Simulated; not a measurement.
# Ga4Sb4, a composed functional: a self-consistent calculation at fixed positions

Program: an electronic-structure code (development build), plane waves with its own PAW datasets. The cell is strained, with displaced atoms. It was generated, and needn't be a real material.

## Input

Lengths are in Å, energies in eV and positions fractional. Keys for the starting density, mixing and convergence are left out.

```yaml
crystal:
  lattice:
    - [-3.128388, 0.235714, 3.119327]
    - [3.150914, -6.077452, 2.670425]
    - [3.04579, 6.443756, 3.508156]
  atoms:
    - { symbol: Ga, position: [0.993658, 0.989807, 0.973478] }
    - { symbol: Ga, position: [0.011928, 0.50627, 0.489102] }
    - { symbol: Ga, position: [0.525484, 0.040103, 0.540389] }
    - { symbol: Ga, position: [0.510489, 0.508852, 0.006623] }
    - { symbol: Sb, position: [0.978077, 0.070164, 0.365599] }
    - { symbol: Sb, position: [0.967302, 0.627223, 0.906048] }
    - { symbol: Sb, position: [0.537314, 0.101126, 0.851129] }
    - { symbol: Sb, position: [0.495742, 0.653338, 0.402605] }
kpoints:
  mp_grid: { grid: [4, 3, 3], shift: [0.5, 0.0, 0.0] }
magnetization:
  spin_polarized: false
scf:
  occupations: { method: fermi_dirac }
  lower_state_search: "off"
hamiltonian:
  pseudopotentials: { kind: paw }
  xc: { exchange: { rpbe: 0.2, rpw86: 0.8 }, correlation: lda }
basis:
  ecutwfc: 420
```

## Result

- Free energy: -41710.0038 eV per cell, -5213.7505 eV per atom (its zero depends on the PAW datasets)
- Energy extrapolated to zero smearing: -41709.9798 eV per cell
- Valence electrons: 112
- k-points at the start of the run: 18
- Spin: not polarised

Electrons near each atom are the smooth valence density's integral over a sphere (radii in Å: Ga 1.40, Sb 1.40). The spheres may overlap, only waves up to 11 Å⁻¹ are summed, and the values aren't ionic charges.

| Atom | Electrons |
|---|---|
| Ga 1 | 12.07 |
| Ga 2 | 11.94 |
| Ga 3 | 12.37 |
| Ga 4 | 12.10 |
| Sb 5 | 13.18 |
| Sb 6 | 13.33 |
| Sb 7 | 13.33 |
| Sb 8 | 13.24 |

Long-wave Fourier components of the smooth valence density, as its integral over the cell times exp(-iG·r), in electrons:

| h k l | d, Å | Re | Im |
|---|---|---|---|
| 0 0 1 | 7.442 | -0.61 | 4.19 |
| 0 1 0 | 6.879 | 5.42 | 5.81 |
| 0 1 -1 | 6.218 | -6.16 | -3.00 |
| 1 0 0 | 4.399 | 0.09 | 8.26 |
| 0 1 1 | 4.364 | 1.02 | 6.30 |
| 1 0 1 | 3.883 | 0.95 | -2.62 |
| 0 1 -2 | 3.872 | -4.33 | 4.44 |
| 1 -1 0 | 3.823 | -0.72 | 0.62 |
| 1 -1 1 | 3.786 | 37.0 | -42.3 |
| 0 0 2 | 3.721 | 41.6 | 38.7 |
| 1 0 -1 | 3.698 | 6.35 | 7.97 |
| 0 2 -1 | 3.629 | -1.62 | 2.16 |
| 1 1 0 | 3.599 | 1.51 | 7.15 |
| 0 2 0 | 3.439 | 43.1 | -41.6 |

This state isn't known to be the ground state.
